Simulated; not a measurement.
# Hf7O16, r2SCAN: a self-consistent calculation at fixed positions

Program: an electronic-structure code (development build), plane waves with its own PAW datasets. The cell is a crystal's, with a point defect. It was generated, and needn't be a real material.

## Input

Lengths are in Å, energies in eV and positions fractional. Keys for the starting density, mixing and convergence are left out.

```yaml
crystal:
  lattice:
    - [0.0, 5.09906757, 5.09906757]
    - [5.09906757, 0.0, 5.09906757]
    - [5.09906757, 5.09906757, 0.0]
  atoms:
    - { symbol: Hf, position: [0.0, 0.0, 0.5] }
    - { symbol: Hf, position: [0.0, 0.5, 0.0] }
    - { symbol: Hf, position: [0.0, 0.5, 0.5] }
    - { symbol: Hf, position: [0.5, 0.0, 0.0] }
    - { symbol: Hf, position: [0.5, 0.0, 0.5] }
    - { symbol: Hf, position: [0.5, 0.5, 0.0] }
    - { symbol: Hf, position: [0.5, 0.5, 0.5] }
    - { symbol: O, position: [0.125, 0.125, 0.125], spin: 0.25 }
    - { symbol: O, position: [0.125, 0.125, 0.625], spin: 0.25 }
    - { symbol: O, position: [0.125, 0.625, 0.125], spin: 0.25 }
    - { symbol: O, position: [0.125, 0.625, 0.625] }
    - { symbol: O, position: [0.625, 0.125, 0.125], spin: 0.25 }
    - { symbol: O, position: [0.625, 0.125, 0.625] }
    - { symbol: O, position: [0.625, 0.625, 0.125] }
    - { symbol: O, position: [0.625, 0.625, 0.625] }
    - { symbol: O, position: [0.375, 0.375, 0.375] }
    - { symbol: O, position: [0.375, 0.375, 0.875] }
    - { symbol: O, position: [0.375, 0.875, 0.375] }
    - { symbol: O, position: [0.375, 0.875, 0.875], spin: 0.25 }
    - { symbol: O, position: [0.875, 0.375, 0.375] }
    - { symbol: O, position: [0.875, 0.375, 0.875], spin: 0.25 }
    - { symbol: O, position: [0.875, 0.875, 0.375], spin: 0.25 }
    - { symbol: O, position: [0.875, 0.875, 0.875], spin: 0.25 }
kpoints:
  mp_grid: { grid: [3, 3, 3], shift: [0.0, 0.0, 0.0] }
magnetization:
  spin_polarized: true
scf:
  occupations: { method: fermi_dirac, width: 0.0498 }
hamiltonian:
  pseudopotentials: { kind: paw }
  xc: r2scan
basis:
  ecutwfc: 500
total_charge: -2
```

## Result

- Free energy: -119231.7025 eV per cell, -5183.9871 eV per atom (its zero depends on the PAW datasets)
- Energy extrapolated to zero smearing: -119231.6798 eV per cell
- Valence electrons: 280
- k-points at the start of the run: 4
- Spin: collinear

Electrons near each atom are the smooth valence density's integral over a sphere (radii in Å: Hf 1.40, O 0.95). The spheres may overlap, only waves up to 11 Å⁻¹ are summed, and the values aren't ionic charges. The spin moments are the program's own, from other spheres that don't overlap.

| Atom | Electrons | Spin moment, μB |
|---|---|---|
| Hf 1 | 24.11 | -0.01 |
| Hf 2 | 24.11 | -0.01 |
| Hf 3 | 24.11 | -0.01 |
| Hf 4 | 24.11 | -0.01 |
| Hf 5 | 24.11 | -0.01 |
| Hf 6 | 24.11 | -0.01 |
| Hf 7 | 24.12 | 0.00 |
| O 8 | 5.72 | 0.23 |
| O 9 | 5.72 | 0.23 |
| O 10 | 5.72 | 0.23 |
| O 11 | 5.86 | 0.03 |
| O 12 | 5.72 | 0.23 |
| O 13 | 5.86 | 0.03 |
| O 14 | 5.86 | 0.03 |
| O 15 | 5.86 | 0.03 |
| O 16 | 5.86 | 0.03 |
| O 17 | 5.86 | 0.03 |
| O 18 | 5.86 | 0.03 |
| O 19 | 5.72 | 0.23 |
| O 20 | 5.86 | 0.03 |
| O 21 | 5.72 | 0.23 |
| O 22 | 5.72 | 0.23 |
| O 23 | 5.72 | 0.23 |

Long-wave Fourier components of the smooth valence density, as its integral over the cell times exp(-iG·r), in electrons:

| h k l | d, Å | Re | Im |
|---|---|---|---|
| 0 0 1 | 5.888 | -22.6 | 0.00 |
| 0 1 0 | 5.888 | -22.6 | 0.00 |
| 1 0 0 | 5.888 | -22.6 | 0.00 |
| 1 1 1 | 5.888 | -22.6 | 0.00 |
| 0 1 1 | 5.099 | -21.8 | 0.00 |
| 1 0 1 | 5.099 | -21.8 | 0.00 |
| 1 1 0 | 5.099 | -21.8 | 0.00 |
| 0 1 -1 | 3.606 | -19.1 | 0.00 |
| 1 0 -1 | 3.606 | -19.1 | 0.00 |
| 1 1 2 | 3.606 | -19.1 | 0.00 |
| 1 2 1 | 3.606 | -19.1 | 0.00 |
| 1 -1 0 | 3.606 | -19.1 | 0.00 |
| 2 1 1 | 3.606 | -19.1 | 0.00 |
| 0 1 2 | 3.075 | -17.5 | 0.00 |

This state isn't known to be the ground state.
